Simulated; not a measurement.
# Pb2Br2F2, PBE: a self-consistent calculation at fixed positions

Program: an electronic-structure code (development build), plane waves with its own PAW datasets. The cell is strained, with displaced atoms. It was generated, and needn't be a real material.

## Input

Lengths are in Å, energies in eV and positions fractional. Keys for the starting density, mixing and convergence are left out.

```yaml
crystal:
  lattice:
    - [4.087872, 0.009344, -0.007151]
    - [0.009344, 4.137095, -0.020833]
    - [-0.012984, -0.037828, 7.436661]
  atoms:
    - { symbol: Pb, position: [0.996323, 0.50401, 0.206527] }
    - { symbol: Pb, position: [0.510926, 0.997648, 0.808549] }
    - { symbol: Br, position: [0.997865, 0.507731, 0.646758] }
    - { symbol: Br, position: [0.53291, 0.999463, 0.355708] }
    - { symbol: F, position: [0.48629, 0.516068, 0.980216] }
    - { symbol: F, position: [0.002863, 0.978406, 0.004978] }
kpoints:
  mp_grid: { grid: [5, 4, 3], shift: [0.0, 0.5, 0.5] }
magnetization:
  spin_polarized: false
scf:
  occupations: { method: fermi_dirac }
  lower_state_search: "off"
hamiltonian:
  pseudopotentials: { kind: paw }
  xc: pbe
basis:
  ecutwfc: 420
```

## Result

- Free energy: -30999.9923 eV per cell, -5166.6654 eV per atom (its zero depends on the PAW datasets)
- Energy extrapolated to zero smearing: -30999.9923 eV per cell
- Valence electrons: 56
- k-points at the start of the run: 30
- Spin: not polarised

Electrons near each atom are the smooth valence density's integral over a sphere (radii in Å: Pb 1.40, Br 1.40, F 0.96). The spheres may overlap, only waves up to 11 Å⁻¹ are summed, and the values aren't ionic charges.

| Atom | Electrons |
|---|---|
| Pb 1 | 11.77 |
| Pb 2 | 11.80 |
| Br 3 | 6.11 |
| Br 4 | 6.11 |
| F 5 | 6.68 |
| F 6 | 6.68 |

Long-wave Fourier components of the smooth valence density, as its integral over the cell times exp(-iG·r), in electrons:

| h k l | d, Å | Re | Im |
|---|---|---|---|
| 0 0 1 | 7.436 | 13.7 | 0.36 |
| 0 1 0 | 4.137 | -0.03 | 2.07 |
| 1 0 0 | 4.088 | 0.14 | 1.18 |
| 0 0 2 | 3.718 | -4.51 | 2.46 |
| 0 1 -1 | 3.631 | 0.86 | -8.20 |
| 0 1 1 | 3.600 | 0.67 | 10.9 |
| 1 0 -1 | 3.587 | -0.99 | 10.6 |
| 1 0 1 | 3.577 | -0.45 | -12.3 |
| 1 1 0 | 2.914 | -9.04 | 1.61 |
| 1 -1 0 | 2.901 | -9.04 | 0.83 |
| 0 1 -2 | 2.779 | 0.90 | -10.3 |
| 1 0 -2 | 2.755 | -0.08 | 13.1 |
| 0 1 2 | 2.752 | 0.97 | 12.1 |
| 1 0 2 | 2.746 | -1.24 | -15.3 |

This state isn't known to be the ground state.
